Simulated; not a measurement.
# Tl2Mg2Bi8Li2, LDA: a self-consistent calculation at fixed positions

Program: an electronic-structure code (development build), plane waves with its own PAW datasets. The cell is a known structure type with other elements put in, at an estimated volume. It was generated, and needn't be a real material.

## Input

Lengths are in Å, energies in eV and positions fractional. Keys for the starting density, mixing and convergence are left out.

```yaml
crystal:
  lattice:
    - [3.903263, 5.972687, 0.0]
    - [3.903263, -5.972687, 0.0]
    - [0.0, 0.0, -8.652327]
  atoms:
    - { symbol: Tl, position: [0.851, 0.149, 0.75] }
    - { symbol: Tl, position: [0.149, 0.851, 0.25] }
    - { symbol: Mg, position: [0.5, 0.5, 0.0] }
    - { symbol: Mg, position: [0.5, 0.5, 0.5] }
    - { symbol: Bi, position: [0.7335, 0.7717, 0.75] }
    - { symbol: Bi, position: [0.2665, 0.2283, 0.25] }
    - { symbol: Bi, position: [0.7717, 0.7335, 0.25] }
    - { symbol: Bi, position: [0.2283, 0.2665, 0.75] }
    - { symbol: Bi, position: [0.2584, 0.7416, 0.4686] }
    - { symbol: Bi, position: [0.7416, 0.2584, 0.9686] }
    - { symbol: Bi, position: [0.7416, 0.2584, 0.5314] }
    - { symbol: Bi, position: [0.2584, 0.7416, 0.0314] }
    - { symbol: Li, position: [0.1641, 0.8359, 0.75] }
    - { symbol: Li, position: [0.8359, 0.1641, 0.25] }
kpoints:
  mp_grid: { grid: [3, 3, 2], shift: [0.0, 0.0, 0.5] }
magnetization:
  spin_polarized: false
scf:
  occupations: { method: fermi_dirac }
  lower_state_search: "off"
hamiltonian:
  pseudopotentials: { kind: paw }
  xc: lda
basis:
  ecutwfc: 420
```

## Result

- Free energy: -123171.4795 eV per cell, -8797.9628 eV per atom (its zero depends on the PAW datasets)
- Energy extrapolated to zero smearing: -123171.3176 eV per cell
- Valence electrons: 172
- k-points at the start of the run: 4
- Spin: not polarised

Electrons near each atom are the smooth valence density's integral over a sphere (radii in Å: Tl 1.40, Mg 1.40, Bi 1.40, Li 1.40). The spheres may overlap, only waves up to 11 Å⁻¹ are summed, and the values aren't ionic charges.

| Atom | Electrons |
|---|---|
| Tl 1 | 12.38 |
| Tl 2 | 12.38 |
| Mg 3 | 9.01 |
| Mg 4 | 9.01 |
| Bi 5 | 13.01 |
| Bi 6 | 13.01 |
| Bi 7 | 13.01 |
| Bi 8 | 13.01 |
| Bi 9 | 13.14 |
| Bi 10 | 13.14 |
| Bi 11 | 13.14 |
| Bi 12 | 13.14 |
| Li 13 | 2.71 |
| Li 14 | 2.71 |

Long-wave Fourier components of the smooth valence density, as its integral over the cell times exp(-iG·r), in electrons:

| h k l | d, Å | Re | Im |
|---|---|---|---|
| 0 1 0 | 6.535 | -4.12 | 0.00 |
| 1 0 0 | 6.535 | -4.12 | 0.00 |
| 1 -1 0 | 5.973 | 7.81 | 0.00 |
| 0 1 1 | 5.215 | 21.7 | 0.00 |
| 0 1 -1 | 5.215 | -21.7 | 0.00 |
| 1 0 1 | 5.215 | -21.7 | 0.00 |
| 1 0 -1 | 5.215 | 21.7 | 0.00 |
| 1 -1 1 | 4.915 | -24.8 | 0.00 |
| 1 -1 -1 | 4.915 | 24.8 | 0.00 |
| 0 0 2 | 4.326 | -9.94 | 0.00 |
| 1 1 0 | 3.903 | 37.3 | 0.00 |
| 0 1 2 | 3.607 | -29.4 | 0.00 |
| 0 1 -2 | 3.607 | -29.4 | 0.00 |
| 1 0 2 | 3.607 | -29.4 | 0.00 |

This state isn't known to be the ground state.
